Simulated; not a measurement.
# Sn3HgK2Se4Br12Rb4, r2SCAN: a self-consistent calculation at fixed positions

Program: an electronic-structure code (development build), plane waves with its own PAW datasets. The cell is a stack of two films. It was generated, and needn't be a real material.

## Input

Lengths are in Å, energies in eV and positions fractional. Keys for the starting density, mixing and convergence are left out.

```yaml
crystal:
  lattice:
    - [7.088814, 0.002968, -0.03226]
    - [-3.409227, -6.450214, -0.111627]
    - [-0.087896, 0.395113, 19.425685]
  atoms:
    - { symbol: Sn, position: [0.788879, 0.954427, 0.050386] }
    - { symbol: Hg, position: [0.25367, 0.458284, 0.037685] }
    - { symbol: K, position: [0.996347, 0.70379, 0.181453] }
    - { symbol: K, position: [0.528851, 0.211735, 0.185338] }
    - { symbol: Se, position: [0.52611, 0.67703, 0.231785] }
    - { symbol: Se, position: [0.326336, 0.849981, 0.049148] }
    - { symbol: Se, position: [0.008672, 0.216571, 0.144765] }
    - { symbol: Se, position: [0.719731, 0.543338, 0.046982] }
    - { symbol: Br, position: [0.807195, 0.139891, 0.556644] }
    - { symbol: Br, position: [0.4578, 0.482382, 0.896721] }
    - { symbol: Br, position: [0.008003, 0.507846, 0.393148] }
    - { symbol: Br, position: [0.693534, 0.814337, 0.732174] }
    - { symbol: Br, position: [0.498332, 0.4857, 0.376287] }
    - { symbol: Br, position: [0.16092, 0.760983, 0.727669] }
    - { symbol: Br, position: [0.345184, 0.148604, 0.553734] }
    - { symbol: Br, position: [0.96822, 0.501753, 0.897225] }
    - { symbol: Br, position: [0.957141, 0.966406, 0.372696] }
    - { symbol: Br, position: [0.669557, 0.348619, 0.728332] }
    - { symbol: Br, position: [0.305487, 0.643946, 0.559012] }
    - { symbol: Br, position: [0.969356, 0.959433, 0.901167] }
    - { symbol: Sn, position: [0.141944, 0.322851, 0.475737] }
    - { symbol: Sn, position: [0.834444, 0.675288, 0.811848] }
    - { symbol: Rb, position: [0.491179, 0.965066, 0.363607] }
    - { symbol: Rb, position: [0.203599, 0.338307, 0.722288] }
    - { symbol: Rb, position: [0.858205, 0.669329, 0.547854] }
    - { symbol: Rb, position: [0.467038, 0.967674, 0.905784] }
kpoints:
  mp_grid: { grid: [3, 3, 1], shift: [0.5, 0.5, 0.0] }
magnetization:
  spin_polarized: false
scf:
  occupations: { method: cold, width: 0.0106 }
  lower_state_search: "off"
hamiltonian:
  pseudopotentials: { kind: paw }
  xc: r2scan
basis:
  ecutwfc: 500
```

## Result

- Free energy: -103591.2151 eV per cell, -3984.2775 eV per atom (its zero depends on the PAW datasets)
- Energy extrapolated to zero smearing: -103591.2147 eV per cell
- Valence electrons: 264
- k-points at the start of the run: 5
- Spin: not polarised

Electrons near each atom are the smooth valence density's integral over a sphere (radii in Å: Sn 1.40, Hg 1.40, K 1.40, Se 1.40, Br 1.40, Rb 1.40). The spheres may overlap, only waves up to 11 Å⁻¹ are summed, and the values aren't ionic charges.

| Atom | Electrons |
|---|---|
| Sn 1 | 12.05 |
| Hg 2 | 18.42 |
| K 3 | 7.83 |
| K 4 | 7.79 |
| Se 5 | 14.73 |
| Se 6 | 14.93 |
| Se 7 | 14.94 |
| Se 8 | 14.84 |
| Br 9 | 6.07 |
| Br 10 | 6.08 |
| Br 11 | 6.10 |
| Br 12 | 6.23 |
| Br 13 | 6.00 |
| Br 14 | 6.11 |
| Br 15 | 6.05 |
| Br 16 | 6.13 |
| Br 17 | 6.04 |
| Br 18 | 6.13 |
| Br 19 | 6.12 |
| Br 20 | 6.16 |
| Sn 21 | 12.01 |
| Sn 22 | 12.31 |
| Rb 23 | 7.45 |
| Rb 24 | 7.45 |
| Rb 25 | 7.45 |
| Rb 26 | 7.47 |

Long-wave Fourier components of the smooth valence density, as its integral over the cell times exp(-iG·r), in electrons:

| h k l | d, Å | Re | Im |
|---|---|---|---|
| 0 0 1 | 19.413 | 43.9 | -16.7 |
| 0 0 2 | 9.707 | 29.9 | -23.0 |
| 0 0 3 | 6.471 | -9.15 | -37.2 |
| 0 1 0 | 6.445 | -28.0 | 20.2 |
| 1 0 0 | 6.264 | 5.41 | -1.16 |
| 0 1 -1 | 6.191 | 0.07 | 23.7 |
| 1 -1 0 | 6.158 | 19.5 | 23.4 |
| 0 1 1 | 6.045 | -10.0 | 16.2 |
| 1 0 -1 | 6.009 | -0.95 | -3.86 |
| 1 0 1 | 5.915 | -12.2 | 17.9 |
| 1 -1 1 | 5.890 | 26.5 | 1.06 |
| 1 -1 -1 | 5.849 | -21.9 | 3.65 |
| 0 1 -2 | 5.471 | 6.77 | -13.5 |
| 1 0 -2 | 5.329 | 14.6 | -17.2 |

This state isn't known to be the ground state.
